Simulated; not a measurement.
# C12S24, a composed functional: a self-consistent calculation at fixed positions

Program: an electronic-structure code (development build), plane waves with its own PAW datasets. The cell is a slab in vacuum. It was generated, and needn't be a real material.

## Input

Lengths are in Å, energies in eV and positions fractional. Keys for the starting density, mixing and convergence are left out.

```yaml
crystal:
  lattice:
    - [17.376266, 0.0, 0.0]
    - [0.014863, -3.867211, 0.0]
    - [0.0, 0.0, 19.806658]
  atoms:
    - { symbol: C, position: [0.400148, 0.098029, 0.08054] }
    - { symbol: C, position: [0.865046, 0.133619, 0.172833] }
    - { symbol: C, position: [0.345246, 0.18983, 0.271757] }
    - { symbol: C, position: [0.823047, 0.263338, 0.363539] }
    - { symbol: C, position: [0.295518, 0.309832, 0.457496] }
    - { symbol: C, position: [0.768025, 0.399338, 0.553805] }
    - { symbol: C, position: [0.657326, 0.482441, 0.021998] }
    - { symbol: C, position: [0.129365, 0.598435, 0.124005] }
    - { symbol: C, position: [0.604218, 0.685101, 0.216774] }
    - { symbol: C, position: [0.086708, 0.731924, 0.313885] }
    - { symbol: C, position: [0.551519, 0.787182, 0.410639] }
    - { symbol: C, position: [0.037519, 0.886993, 0.503667] }
    - { symbol: S, position: [0.853462, 0.782023, 0.01252] }
    - { symbol: S, position: [0.320802, 0.854349, 0.105366] }
    - { symbol: S, position: [0.797956, 0.942217, 0.199735] }
    - { symbol: S, position: [0.265966, 0.986342, 0.307059] }
    - { symbol: S, position: [0.751809, 0.078151, 0.39587] }
    - { symbol: S, position: [0.225747, 0.154386, 0.486886] }
    - { symbol: S, position: [0.080324, 0.766429, 0.07862] }
    - { symbol: S, position: [0.554313, 0.814125, 0.168148] }
    - { symbol: S, position: [0.031344, 0.890048, 0.262539] }
    - { symbol: S, position: [0.512871, 0.975932, 0.356223] }
    - { symbol: S, position: [0.987873, 0.016618, 0.453829] }
    - { symbol: S, position: [0.461776, 0.167393, 0.546356] }
    - { symbol: S, position: [0.461367, 0.247566, 0.047958] }
    - { symbol: S, position: [0.934585, 0.32828, 0.141231] }
    - { symbol: S, position: [0.414864, 0.362118, 0.247511] }
    - { symbol: S, position: [0.887266, 0.444192, 0.329079] }
    - { symbol: S, position: [0.359765, 0.559605, 0.4277] }
    - { symbol: S, position: [0.831571, 0.595301, 0.524183] }
    - { symbol: S, position: [0.701075, 0.357155, 0.079803] }
    - { symbol: S, position: [0.176081, 0.424069, 0.182803] }
    - { symbol: S, position: [0.651835, 0.479843, 0.277907] }
    - { symbol: S, position: [0.124218, 0.562016, 0.365596] }
    - { symbol: S, position: [0.606828, 0.638562, 0.45733] }
    - { symbol: S, position: [0.083189, 0.679179, 0.559928] }
kpoints:
  mp_grid: { grid: [1, 5, 1], shift: [0.5, 0.0, 0.0] }
magnetization:
  spin_polarized: false
scf:
  occupations: { method: fermi_dirac }
  lower_state_search: "off"
hamiltonian:
  pseudopotentials: { kind: paw }
  xc: { exchange: { rpbe: 0.9, rpw86: 0.1 }, correlation: pbe }
basis:
  ecutwfc: 420
```

## Result

- Free energy: -24757.8071 eV per cell, -687.7169 eV per atom (its zero depends on the PAW datasets)
- Energy extrapolated to zero smearing: -24757.5164 eV per cell
- Valence electrons: 192
- k-points at the start of the run: 3
- Spin: not polarised

Electrons near each atom are the smooth valence density's integral over a sphere (radii in Å: C 1.06, S 1.32). The spheres may overlap, only waves up to 11 Å⁻¹ are summed, and the values aren't ionic charges.

| Atom | Electrons |
|---|---|
| C 1 | 4.43 |
| C 2 | 4.47 |
| C 3 | 4.21 |
| C 4 | 4.45 |
| C 5 | 4.41 |
| C 6 | 3.88 |
| C 7 | 3.90 |
| C 8 | 4.65 |
| C 9 | 4.51 |
| C 10 | 4.78 |
| C 11 | 4.74 |
| C 12 | 4.60 |
| S 13 | 4.77 |
| S 14 | 5.37 |
| S 15 | 5.89 |
| S 16 | 5.38 |
| S 17 | 5.70 |
| S 18 | 5.89 |
| S 19 | 6.09 |
| S 20 | 6.12 |
| S 21 | 5.82 |
| S 22 | 5.97 |
| S 23 | 6.09 |
| S 24 | 4.75 |
| S 25 | 6.13 |
| S 26 | 5.69 |
| S 27 | 5.91 |
| S 28 | 5.88 |
| S 29 | 5.61 |
| S 30 | 5.86 |
| S 31 | 5.88 |
| S 32 | 5.71 |
| S 33 | 5.51 |
| S 34 | 6.17 |
| S 35 | 5.95 |
| S 36 | 5.66 |

Long-wave Fourier components of the smooth valence density, as its integral over the cell times exp(-iG·r), in electrons:

| h k l | d, Å | Re | Im |
|---|---|---|---|
| 0 0 1 | 19.807 | -27.1 | -99.1 |
| 1 0 0 | 17.376 | 2.24 | 2.99 |
| 1 0 1 | 13.062 | -5.98 | 6.74 |
| 1 0 -1 | 13.062 | -3.72 | 4.09 |
| 0 0 2 | 9.903 | 18.4 | -8.86 |
| 2 0 0 | 8.688 | 2.37 | 1.49 |
| 1 0 2 | 8.604 | 0.10 | -0.57 |
| 1 0 -2 | 8.604 | -0.15 | 6.34 |
| 2 0 1 | 7.956 | -1.28 | 2.33 |
| 2 0 -1 | 7.956 | 0.13 | 3.07 |
| 0 0 3 | 6.602 | -14.7 | -17.1 |
| 2 0 2 | 6.531 | 0.30 | 0.67 |
| 2 0 -2 | 6.531 | -0.46 | 5.89 |
| 1 0 3 | 6.172 | -8.55 | 10.8 |

This state isn't known to be the ground state.
